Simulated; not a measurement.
# CdNa4As2, a composed functional: a self-consistent calculation at fixed positions

Program: an electronic-structure code (development build), plane waves with its own PAW datasets. The cell is a known structure type with other elements put in, then strained and with its atoms displaced. It was generated, and needn't be a real material.

## Input

Lengths are in Å, energies in eV and positions fractional. Keys for the starting density, mixing and convergence are left out.

```yaml
crystal:
  lattice:
    - [2.895198, 5.037216, -0.022269]
    - [-2.864917, 5.019733, -0.01239]
    - [-2.890653, 1.635731, 9.183299]
  atoms:
    - { symbol: Cd, position: [0.001453, 0.000891, 0.995398] }
    - { symbol: Na, position: [0.393398, 0.214347, 0.178377] }
    - { symbol: Na, position: [0.599974, 0.795326, 0.823865] }
    - { symbol: As, position: [0.079096, 0.836028, 0.260025] }
    - { symbol: As, position: [0.916495, 0.170399, 0.737796] }
    - { symbol: Na, position: [0.206034, 0.584572, 0.63244] }
    - { symbol: Na, position: [0.793976, 0.42478, 0.372543] }
kpoints:
  mp_grid: { grid: [4, 4, 2], shift: [0.0, 0.0, 0.5] }
magnetization:
  spin_polarized: false
scf:
  occupations: { method: fermi_dirac }
  lower_state_search: "off"
hamiltonian:
  pseudopotentials: { kind: paw }
  xc:
    exchange: { pbe: { weight: 1.0, kappa: 1.273, mu: 0.1558 } }
    correlation: pbe
basis:
  ecutwfc: 420
```

## Result

- Free energy: -23777.8253 eV per cell, -3396.8322 eV per atom (its zero depends on the PAW datasets)
- Energy extrapolated to zero smearing: -23777.8192 eV per cell
- Valence electrons: 86
- k-points at the start of the run: 16
- Spin: not polarised

Electrons near each atom are the smooth valence density's integral over a sphere (radii in Å: Cd 1.40, Na 1.40, As 1.40). The spheres may overlap, only waves up to 11 Å⁻¹ are summed, and the values aren't ionic charges.

| Atom | Electrons |
|---|---|
| Cd 1 | 18.91 |
| Na 2 | 8.13 |
| Na 3 | 8.13 |
| As 4 | 13.94 |
| As 5 | 13.99 |
| Na 6 | 8.12 |
| Na 7 | 8.12 |

Long-wave Fourier components of the smooth valence density, as its integral over the cell times exp(-iG·r), in electrons:

| h k l | d, Å | Re | Im |
|---|---|---|---|
| 0 0 1 | 9.184 | 12.8 | 0.65 |
| 1 1 0 | 4.953 | 30.5 | -0.38 |
| 1 0 0 | 4.925 | 31.4 | -0.10 |
| 0 1 1 | 4.905 | 30.5 | 0.38 |
| 1 0 -1 | 4.719 | 16.9 | -0.69 |
| 1 1 1 | 4.713 | 18.3 | 0.79 |
| 0 1 0 | 4.689 | 19.8 | -0.08 |
| 0 0 2 | 4.592 | -18.9 | 0.77 |
| 1 1 -1 | 4.075 | -2.95 | -0.59 |
| 1 0 1 | 4.040 | -2.84 | -0.25 |
| 0 1 2 | 4.038 | -4.50 | 1.04 |
| 1 0 -2 | 3.719 | 21.1 | -0.12 |
| 1 1 2 | 3.702 | 21.6 | -0.66 |
| 0 1 -1 | 3.698 | 22.1 | -0.49 |

This state isn't known to be the ground state.
